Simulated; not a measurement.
# YO6K2Nb, r2SCAN: a self-consistent calculation at fixed positions

Program: an electronic-structure code (development build), plane waves with its own PAW datasets. The cell is a known structure type with other elements put in, at an estimated volume. It was generated, and needn't be a real material.

## Input

Lengths are in Å, energies in eV and positions fractional. Keys for the starting density, mixing and convergence are left out.

```yaml
crystal:
  lattice:
    - [0.0, 4.21560388, 4.21560388]
    - [4.21560388, 0.0, 4.21560388]
    - [4.21560388, 4.21560388, 0.0]
  atoms:
    - { symbol: "Y", position: [0.0, 0.0, 0.0] }
    - { symbol: O, position: [0.7335, 0.2665, 0.2665] }
    - { symbol: O, position: [0.2665, 0.7335, 0.2665] }
    - { symbol: O, position: [0.2665, 0.7335, 0.7335] }
    - { symbol: O, position: [0.7335, 0.2665, 0.7335] }
    - { symbol: O, position: [0.2665, 0.2665, 0.7335] }
    - { symbol: O, position: [0.7335, 0.7335, 0.2665] }
    - { symbol: K, position: [0.25, 0.25, 0.25] }
    - { symbol: K, position: [0.75, 0.75, 0.75] }
    - { symbol: Nb, position: [0.5, 0.5, 0.5] }
kpoints:
  mp_grid: { grid: [4, 4, 4], shift: [0.0, 0.0, 0.0] }
magnetization:
  spin_polarized: false
scf:
  occupations: { method: fermi_dirac, width: 0.0573 }
  lower_state_search: "off"
hamiltonian:
  pseudopotentials: { kind: paw }
  xc: r2scan
basis:
  ecutwfc: 500
```

## Result

- Free energy: -14928.5433 eV per cell, -1492.8543 eV per atom (its zero depends on the PAW datasets)
- Energy extrapolated to zero smearing: -14928.4978 eV per cell
- Valence electrons: 78
- k-points at the start of the run: 8
- Spin: not polarised

Electrons near each atom are the smooth valence density's integral over a sphere (radii in Å: Y 1.40, O 0.95, K 1.40, Nb 1.40). The spheres may overlap, only waves up to 11 Å⁻¹ are summed, and the values aren't ionic charges.

| Atom | Electrons |
|---|---|
| Y 1 | 9.04 |
| O 2 | 5.67 |
| O 3 | 5.67 |
| O 4 | 5.67 |
| O 5 | 5.67 |
| O 6 | 5.67 |
| O 7 | 5.67 |
| K 8 | 7.85 |
| K 9 | 7.85 |
| Nb 10 | 12.13 |

Long-wave Fourier components of the smooth valence density, as its integral over the cell times exp(-iG·r), in electrons:

| h k l | d, Å | Re | Im |
|---|---|---|---|
| 0 0 1 | 4.868 | -5.15 | 0.00 |
| 0 1 0 | 4.868 | -5.15 | 0.00 |
| 1 0 0 | 4.868 | -5.15 | 0.00 |
| 1 1 1 | 4.868 | -5.15 | 0.00 |
| 0 1 1 | 4.216 | 13.8 | 0.00 |
| 1 0 1 | 4.216 | 13.8 | 0.00 |
| 1 1 0 | 4.216 | 13.8 | 0.00 |
| 0 1 -1 | 2.981 | 13.2 | 0.00 |
| 1 0 -1 | 2.981 | 13.2 | 0.00 |
| 1 1 2 | 2.981 | 13.2 | 0.00 |
| 1 2 1 | 2.981 | 13.2 | 0.00 |
| 1 -1 0 | 2.981 | 13.2 | 0.00 |
| 2 1 1 | 2.981 | 13.2 | 0.00 |
| 0 1 2 | 2.542 | -0.32 | 0.00 |

This state isn't known to be the ground state.
